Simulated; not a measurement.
# AuBC4N4, r2SCAN: a self-consistent calculation at fixed positions

Program: an electronic-structure code (development build), plane waves with its own PAW datasets. The cell is a known structure type with other elements put in, at an estimated volume. It was generated, and needn't be a real material.

## Input

Lengths are in Å, energies in eV and positions fractional. Keys for the starting density, mixing and convergence are left out.

```yaml
crystal:
  lattice:
    - [5.620154, 0.0, 0.0]
    - [0.0, 5.620154, 0.0]
    - [0.0, 0.0, 5.620154]
  atoms:
    - { symbol: Au, position: [0.5, 0.5, 0.5] }
    - { symbol: B, position: [0.0, 0.0, 0.0] }
    - { symbol: C, position: [0.83125, 0.16875, 0.16875] }
    - { symbol: C, position: [0.16875, 0.16875, 0.83125] }
    - { symbol: C, position: [0.16875, 0.83125, 0.16875] }
    - { symbol: C, position: [0.83125, 0.83125, 0.83125] }
    - { symbol: "N", position: [0.7101, 0.2899, 0.2899] }
    - { symbol: "N", position: [0.2899, 0.2899, 0.7101] }
    - { symbol: "N", position: [0.2899, 0.7101, 0.2899] }
    - { symbol: "N", position: [0.7101, 0.7101, 0.7101] }
kpoints:
  mp_grid: { grid: [3, 3, 3], shift: [0.0, 0.0, 0.0] }
magnetization:
  spin_polarized: false
scf:
  occupations: { method: fermi_dirac, width: 0.0379 }
  lower_state_search: "off"
hamiltonian:
  pseudopotentials: { kind: paw }
  xc: r2scan
basis:
  ecutwfc: 500
```

## Result

- Free energy: -15860.8970 eV per cell, -1586.0897 eV per atom (its zero depends on the PAW datasets)
- Energy extrapolated to zero smearing: -15860.8970 eV per cell
- Valence electrons: 58
- k-points at the start of the run: 4
- Spin: not polarised

Electrons near each atom are the smooth valence density's integral over a sphere (radii in Å: Au 1.40, B 1.15, C 1.06, N 1.02). The spheres may overlap, only waves up to 11 Å⁻¹ are summed, and the values aren't ionic charges.

| Atom | Electrons |
|---|---|
| Au 1 | 18.19 |
| B 2 | 3.57 |
| C 3 | 4.62 |
| C 4 | 4.62 |
| C 5 | 4.62 |
| C 6 | 4.62 |
| N 7 | 5.32 |
| N 8 | 5.32 |
| N 9 | 5.32 |
| N 10 | 5.32 |

Long-wave Fourier components of the smooth valence density, as its integral over the cell times exp(-iG·r), in electrons:

| h k l | d, Å | Re | Im |
|---|---|---|---|
| 0 0 1 | 5.620 | -12.0 | 0.00 |
| 0 1 0 | 5.620 | -12.0 | 0.00 |
| 1 0 0 | 5.620 | -12.0 | 0.00 |
| 0 1 1 | 3.974 | 19.6 | 0.00 |
| 0 1 -1 | 3.974 | 19.6 | 0.00 |
| 1 0 1 | 3.974 | 19.6 | 0.00 |
| 1 0 -1 | 3.974 | 19.6 | 0.00 |
| 1 1 0 | 3.974 | 19.6 | 0.00 |
| 1 -1 0 | 3.974 | 19.6 | 0.00 |
| 1 1 1 | 3.245 | -10.0 | -19.3 |
| 1 1 -1 | 3.245 | -10.0 | 19.3 |
| 1 -1 1 | 3.245 | -10.0 | 19.3 |
| 1 -1 -1 | 3.245 | -10.0 | -19.3 |
| 0 0 2 | 2.810 | -3.14 | 0.00 |

This state isn't known to be the ground state.
